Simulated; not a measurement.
# Sb2Au2Cs4, a composed functional: a self-consistent calculation at fixed positions

Program: an electronic-structure code (development build), plane waves with its own PAW datasets. The cell is a known structure type with other elements put in, then strained and with its atoms displaced. It was generated, and needn't be a real material.

## Input

Lengths are in Å, energies in eV and positions fractional. Keys for the starting density, mixing and convergence are left out.

```yaml
crystal:
  lattice:
    - [5.461959, 4.36805, -0.029297]
    - [5.434352, -4.334175, 0.098119]
    - [-0.043323, 0.098418, -6.793217]
  atoms:
    - { symbol: Sb, position: [0.230905, 0.777516, 0.713061] }
    - { symbol: Sb, position: [0.737286, 0.237221, 0.290936] }
    - { symbol: Au, position: [0.470557, 0.52634, 0.010152] }
    - { symbol: Au, position: [0.535084, 0.513558, 0.521607] }
    - { symbol: Cs, position: [0.649107, 0.957641, 0.779975] }
    - { symbol: Cs, position: [0.341625, 0.996074, 0.284792] }
    - { symbol: Cs, position: [0.910698, 0.633982, 0.279041] }
    - { symbol: Cs, position: [0.984997, 0.310094, 0.745358] }
kpoints:
  mp_grid: { grid: [3, 3, 3], shift: [0.5, 0.5, 0.5] }
magnetization:
  spin_polarized: false
scf:
  occupations: { method: fermi_dirac }
  lower_state_search: "off"
hamiltonian:
  pseudopotentials: { kind: paw }
  xc: { exchange: { b88: 0.34, slater: 0.66 }, correlation: lda }
basis:
  ecutwfc: 420
```

## Result

- Free energy: -61206.3094 eV per cell, -7650.7887 eV per atom (its zero depends on the PAW datasets)
- Energy extrapolated to zero smearing: -61206.3063 eV per cell
- Valence electrons: 104
- k-points at the start of the run: 14
- Spin: not polarised

Electrons near each atom are the smooth valence density's integral over a sphere (radii in Å: Sb 1.40, Au 1.40, Cs 1.40). The spheres may overlap, only waves up to 11 Å⁻¹ are summed, and the values aren't ionic charges.

| Atom | Electrons |
|---|---|
| Sb 1 | 13.14 |
| Sb 2 | 13.21 |
| Au 3 | 17.68 |
| Au 4 | 17.86 |
| Cs 5 | 6.70 |
| Cs 6 | 6.71 |
| Cs 7 | 6.72 |
| Cs 8 | 6.70 |

Long-wave Fourier components of the smooth valence density, as its integral over the cell times exp(-iG·r), in electrons:

| h k l | d, Å | Re | Im |
|---|---|---|---|
| 1 0 0 | 6.820 | -28.3 | 4.80 |
| 0 0 1 | 6.791 | -8.06 | 1.44 |
| 0 1 0 | 6.777 | -24.3 | 4.89 |
| 1 1 0 | 5.448 | 41.4 | -8.91 |
| 0 1 -1 | 4.872 | 15.1 | -0.21 |
| 1 0 1 | 4.848 | 14.7 | -3.42 |
| 1 0 -1 | 4.777 | -17.3 | -7.17 |
| 0 1 1 | 4.725 | -15.3 | 2.54 |
| 1 -1 0 | 4.350 | -1.61 | -0.17 |
| 1 1 -1 | 4.276 | -5.77 | 2.60 |
| 1 1 1 | 4.223 | -1.91 | 8.88 |
| 1 -1 1 | 3.712 | -6.82 | 10.4 |
| 1 -1 -1 | 3.615 | 15.8 | 8.21 |
| 2 0 0 | 3.410 | 7.32 | -0.86 |

This state isn't known to be the ground state.
